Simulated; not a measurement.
# RbFe, PBE: a self-consistent calculation at fixed positions

Program: an electronic-structure code (development build), plane waves with its own PAW datasets. The cell is a known structure type with other elements put in, at an estimated volume. It was generated, and needn't be a real material.

## Input

Lengths are in Å, energies in eV and positions fractional. Keys for the starting density, mixing and convergence are left out.

```yaml
crystal:
  lattice:
    - [3.747336, 0.0, 0.0]
    - [0.0, 3.747336, 0.0]
    - [0.0, 0.0, 3.747336]
  atoms:
    - { symbol: Rb, position: [0.0, 0.0, 0.0] }
    - { symbol: Fe, position: [0.5, 0.5, 0.5] }
kpoints:
  mp_grid: { grid: [5, 5, 5], shift: [0.5, 0.5, 0.5] }
magnetization:
  spin_polarized: false
scf:
  occupations: { method: fermi_dirac, width: 0.1272 }
  lower_state_search: "off"
hamiltonian:
  pseudopotentials: { kind: paw }
  xc: pbe
basis:
  ecutwfc: 420
```

## Result

- Free energy: -7743.1334 eV per cell, -3871.5667 eV per atom (its zero depends on the PAW datasets)
- Energy extrapolated to zero smearing: -7742.8864 eV per cell
- Valence electrons: 25
- k-points at the start of the run: 10
- Spin: not polarised

Electrons near each atom are the smooth valence density's integral over a sphere (radii in Å: Rb 1.40, Fe 1.40). The spheres may overlap, only waves up to 11 Å⁻¹ are summed, and the values aren't ionic charges.

| Atom | Electrons |
|---|---|
| Rb 1 | 7.55 |
| Fe 2 | 15.09 |

Long-wave Fourier components of the smooth valence density, as its integral over the cell times exp(-iG·r), in electrons:

| h k l | d, Å | Re | Im |
|---|---|---|---|
| 0 0 1 | 3.747 | -7.47 | 0.00 |
| 0 1 0 | 3.747 | -7.47 | 0.00 |
| 1 0 0 | 3.747 | -7.47 | 0.00 |
| 0 1 1 | 2.650 | 14.0 | 0.00 |
| 0 1 -1 | 2.650 | 14.0 | 0.00 |
| 1 0 1 | 2.650 | 14.0 | 0.00 |
| 1 0 -1 | 2.650 | 14.0 | 0.00 |
| 1 1 0 | 2.650 | 14.0 | 0.00 |
| 1 -1 0 | 2.650 | 14.0 | 0.00 |
| 1 1 1 | 2.163 | -6.77 | 0.00 |
| 1 1 -1 | 2.163 | -6.77 | 0.00 |
| 1 -1 1 | 2.163 | -6.77 | 0.00 |
| 1 -1 -1 | 2.163 | -6.77 | 0.00 |
| 0 0 2 | 1.874 | 9.45 | 0.00 |

This state isn't known to be the ground state.
